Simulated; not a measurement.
# Ba4Ga4H4Sn4, r2SCAN: a self-consistent calculation at fixed positions

Program: an electronic-structure code (development build), plane waves with its own PAW datasets. The cell is a slab in vacuum. It was generated, and needn't be a real material.

## Input

Lengths are in Å, energies in eV and positions fractional. Keys for the starting density, mixing and convergence are left out.

```yaml
crystal:
  lattice:
    - [4.549866, 0.0, 0.0]
    - [-2.21652, -3.926685, 0.0]
    - [0.0, 0.0, 28.490517]
  atoms:
    - { symbol: Ba, position: [0.986649, 0.99387, 0.053393] }
    - { symbol: Ba, position: [0.018813, 0.033798, 0.241867] }
    - { symbol: Ba, position: [0.007082, 0.006217, 0.426153] }
    - { symbol: Ba, position: [0.005721, 0.014892, 0.611811] }
    - { symbol: Ga, position: [0.316148, 0.652748, 0.157163] }
    - { symbol: Ga, position: [0.348541, 0.667958, 0.342488] }
    - { symbol: Ga, position: [0.346267, 0.656865, 0.529895] }
    - { symbol: Ga, position: [0.338503, 0.68368, 0.714427] }
    - { symbol: H, position: [0.322717, 0.671728, 0.028713] }
    - { symbol: H, position: [0.351922, 0.670655, 0.213387] }
    - { symbol: H, position: [0.35788, 0.679257, 0.402812] }
    - { symbol: H, position: [0.342083, 0.685994, 0.590511] }
    - { symbol: Sn, position: [0.666836, 0.330453, 0.136268] }
    - { symbol: Sn, position: [0.662129, 0.334346, 0.322697] }
    - { symbol: Sn, position: [0.671954, 0.339018, 0.511054] }
    - { symbol: Sn, position: [0.663718, 0.339313, 0.692986] }
kpoints:
  mp_grid: { grid: [5, 5, 1], shift: [0.0, 0.0, 0.0] }
magnetization:
  spin_polarized: false
scf:
  occupations: { method: fermi_dirac }
  lower_state_search: "off"
hamiltonian:
  pseudopotentials: { kind: paw }
  xc: r2scan
basis:
  ecutwfc: 500
```

## Result

- Free energy: -63245.1582 eV per cell, -3952.8224 eV per atom (its zero depends on the PAW datasets)
- Energy extrapolated to zero smearing: -63245.1395 eV per cell
- Valence electrons: 152
- k-points at the start of the run: 13
- Spin: not polarised

Electrons near each atom are the smooth valence density's integral over a sphere (radii in Å: Ba 1.40, Ga 1.40, H 0.66, Sn 1.40). The spheres may overlap, only waves up to 11 Å⁻¹ are summed, and the values aren't ionic charges.

| Atom | Electrons |
|---|---|
| Ba 1 | 7.32 |
| Ba 2 | 7.36 |
| Ba 3 | 7.34 |
| Ba 4 | 7.36 |
| Ga 5 | 12.19 |
| Ga 6 | 12.14 |
| Ga 7 | 12.13 |
| Ga 8 | 11.86 |
| H 9 | 0.63 |
| H 10 | 0.70 |
| H 11 | 0.68 |
| H 12 | 0.67 |
| Sn 13 | 12.40 |
| Sn 14 | 12.43 |
| Sn 15 | 12.42 |
| Sn 16 | 12.37 |

Long-wave Fourier components of the smooth valence density, as the integral over the cell of the density times exp(-iG·r), in electrons:

| h k l | d, Å | Re | Im |
|---|---|---|---|
| 0 0 1 | 28.491 | -38.3 | -27.9 |
| 0 0 2 | 14.245 | -10.8 | -33.1 |
| 0 0 3 | 9.497 | 4.55 | -15.2 |
| 0 0 4 | 7.123 | -1.90 | 0.24 |
| 0 0 5 | 5.698 | -38.3 | 34.1 |
| 0 0 6 | 4.748 | 35.0 | -21.6 |
| 0 0 7 | 4.070 | 13.0 | -0.93 |
| 1 0 0 | 3.962 | -23.5 | -3.83 |
| 0 1 0 | 3.927 | -23.1 | 2.58 |
| 1 0 1 | 3.924 | 9.97 | 1.02 |
| 1 0 -1 | 3.924 | 10.8 | 0.07 |
| 1 -1 0 | 3.911 | -20.5 | 5.15 |
| 0 1 1 | 3.890 | 6.94 | 1.10 |
| 0 1 -1 | 3.890 | 10.9 | -2.80 |

This state isn't known to be the ground state.
